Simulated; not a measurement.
# Fe3Ge, PBEsol with spin-orbit coupling: a self-consistent calculation at fixed positions

Program: an electronic-structure code (development build), plane waves with its own PAW datasets. The cell is a known structure type with other elements put in, then strained and with its atoms displaced. It was generated, and needn't be a real material.

## Input

Lengths are in Å, energies in eV and positions fractional. Keys for the starting density, mixing and convergence are left out.

```yaml
crystal:
  lattice:
    - [-0.067491, 2.855743, 2.862952]
    - [2.956485, -0.090278, 2.885739]
    - [2.971303, 2.893349, -0.105097]
  atoms:
    - { symbol: Fe, position: [0.443705, 0.530449, 0.50127] }
    - { symbol: Fe, position: [0.288884, 0.276819, 0.207671] }
    - { symbol: Fe, position: [0.769947, 0.749867, 0.710819] }
    - { symbol: Ge, position: [0.936536, 0.050403, 0.121942] }
kpoints:
  mp_grid: { grid: [5, 5, 5], shift: [0.0, 0.0, 0.5] }
magnetization:
  noncollinear: true
  spin_orbit: true
scf:
  occupations: { method: fermi_dirac }
hamiltonian:
  pseudopotentials: { kind: paw_fr }
  xc: pbesol
basis:
  ecutwfc: 420
```

## Result

- Free energy: -17598.4315 eV per cell, -4399.6079 eV per atom (its zero depends on the PAW datasets)
- Energy extrapolated to zero smearing: -17598.2616 eV per cell
- Valence electrons: 62
- k-points at the start of the run: 63
- Spin: spinor wavefunctions, with every site's spin moment under 0.01 μB

Electrons near each atom are the smooth valence density's integral over a sphere (radii in Å: Fe 1.40, Ge 1.40). The spheres may overlap, only waves up to 11 Å⁻¹ are summed, and the values aren't ionic charges.

| Atom | Electrons |
|---|---|
| Fe 1 | 15.92 |
| Fe 2 | 16.04 |
| Fe 3 | 16.08 |
| Ge 4 | 13.69 |

Long-wave Fourier components of the smooth valence density, as its integral over the cell times exp(-iG·r), in electrons:

| h k l | d, Å | Re | Im |
|---|---|---|---|
| 0 0 1 | 3.464 | -4.62 | -7.09 |
| 0 1 0 | 3.442 | -4.26 | -0.74 |
| 1 0 0 | 3.403 | -3.38 | 0.05 |
| 1 1 1 | 3.302 | -0.78 | -8.34 |
| 0 1 1 | 2.996 | -6.80 | -14.8 |
| 1 1 0 | 2.924 | -0.92 | 8.61 |
| 1 0 1 | 2.917 | -3.01 | -1.21 |
| 1 0 -1 | 2.123 | 27.1 | 2.56 |
| 0 1 -1 | 2.112 | 32.0 | -4.17 |
| 1 -1 0 | 2.110 | 30.7 | 7.75 |
| 1 1 2 | 2.071 | 26.0 | -1.97 |
| 1 2 1 | 2.064 | 29.4 | -8.20 |
| 2 1 1 | 2.021 | 30.6 | -1.19 |
| 1 -1 -1 | 1.815 | -6.10 | 2.81 |

A later search on this cell and these settings reached a state 228 meV per atom lower, so the state above isn't the ground state.
